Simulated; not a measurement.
# Ga2F8Ca2, r2SCAN with spin-orbit coupling: a self-consistent calculation at fixed positions

Program: an electronic-structure code (development build), plane waves with its own PAW datasets. The cell is a known structure type with other elements put in, at an estimated volume. It was generated, and needn't be a real material.

## Input

Lengths are in Å, energies in eV and positions fractional. Keys for the starting density, mixing and convergence are left out.

```yaml
crystal:
  lattice:
    - [0.0, 5.45864, 0.0]
    - [5.45864, 0.0, 0.0]
    - [2.72932, 2.72932, -5.646303]
  atoms:
    - { symbol: Ga, position: [0.0, 0.0, 0.0] }
    - { symbol: Ga, position: [0.75, 0.25, 0.5] }
    - { symbol: F, position: [0.252, 0.357, 0.816] }
    - { symbol: F, position: [0.107, 0.182, 0.316] }
    - { symbol: F, position: [0.932, 0.827, 0.816] }
    - { symbol: F, position: [0.577, 0.502, 0.316] }
    - { symbol: F, position: [0.498, 0.893, 0.684] }
    - { symbol: F, position: [0.643, 0.068, 0.184] }
    - { symbol: F, position: [0.818, 0.423, 0.684] }
    - { symbol: F, position: [0.173, 0.748, 0.184] }
    - { symbol: Ca, position: [0.5, 0.5, 0.0] }
    - { symbol: Ca, position: [0.25, 0.75, 0.5] }
kpoints:
  mp_grid: { grid: [4, 4, 3], shift: [0.5, 0.5, 0.0] }
magnetization:
  noncollinear: true
  spin_orbit: true
scf:
  occupations: { method: methfessel_paxton, width: 0.021 }
hamiltonian:
  pseudopotentials: { kind: paw_fr }
  xc: r2scan
basis:
  ecutwfc: 500
```

## Result

- Free energy: -17709.4339 eV per cell, -1475.7862 eV per atom (its zero depends on the PAW datasets)
- Energy extrapolated to zero smearing: -17709.4338 eV per cell
- Valence electrons: 102
- k-points at the start of the run: 24
- Spin: spinor wavefunctions, with every site's spin moment under 0.01 μB

Electrons near each atom are the smooth valence density's integral over a sphere (radii in Å: Ga 1.40, F 0.96, Ca 1.40). The spheres may overlap, only waves up to 11 Å⁻¹ are summed, and the values aren't ionic charges.

| Atom | Electrons |
|---|---|
| Ga 1 | 12.15 |
| Ga 2 | 12.15 |
| F 3 | 6.74 |
| F 4 | 6.74 |
| F 5 | 6.74 |
| F 6 | 6.74 |
| F 7 | 6.74 |
| F 8 | 6.74 |
| F 9 | 6.74 |
| F 10 | 6.74 |
| Ca 11 | 8.38 |
| Ca 12 | 8.38 |

Long-wave Fourier components of the smooth valence density, as its integral over the cell times exp(-iG·r), in electrons:

| h k l | d, Å | Re | Im |
|---|---|---|---|
| 0 1 0 | 4.915 | 3.66 | -3.66 |
| 0 1 1 | 4.915 | 3.66 | 3.66 |
| 1 0 0 | 4.915 | 3.66 | 3.66 |
| 1 0 1 | 4.915 | 3.66 | -3.66 |
| 1 1 0 | 3.187 | 29.3 | 0.00 |
| 1 1 2 | 3.187 | 29.3 | 0.00 |
| 1 -1 1 | 3.187 | 29.3 | 0.00 |
| 1 -1 -1 | 3.187 | 29.3 | 0.00 |
| 0 1 2 | 3.099 | 9.54 | -9.54 |
| 0 1 -1 | 3.099 | 9.54 | 9.54 |
| 1 0 2 | 3.099 | 9.54 | 9.54 |
| 1 0 -1 | 3.099 | 9.54 | -9.54 |
| 0 0 2 | 2.823 | -0.81 | 0.00 |
| 0 2 1 | 2.729 | -1.96 | 0.00 |

A later search on this cell and these settings reached a state 12 meV per atom lower, so the state above isn't the ground state.
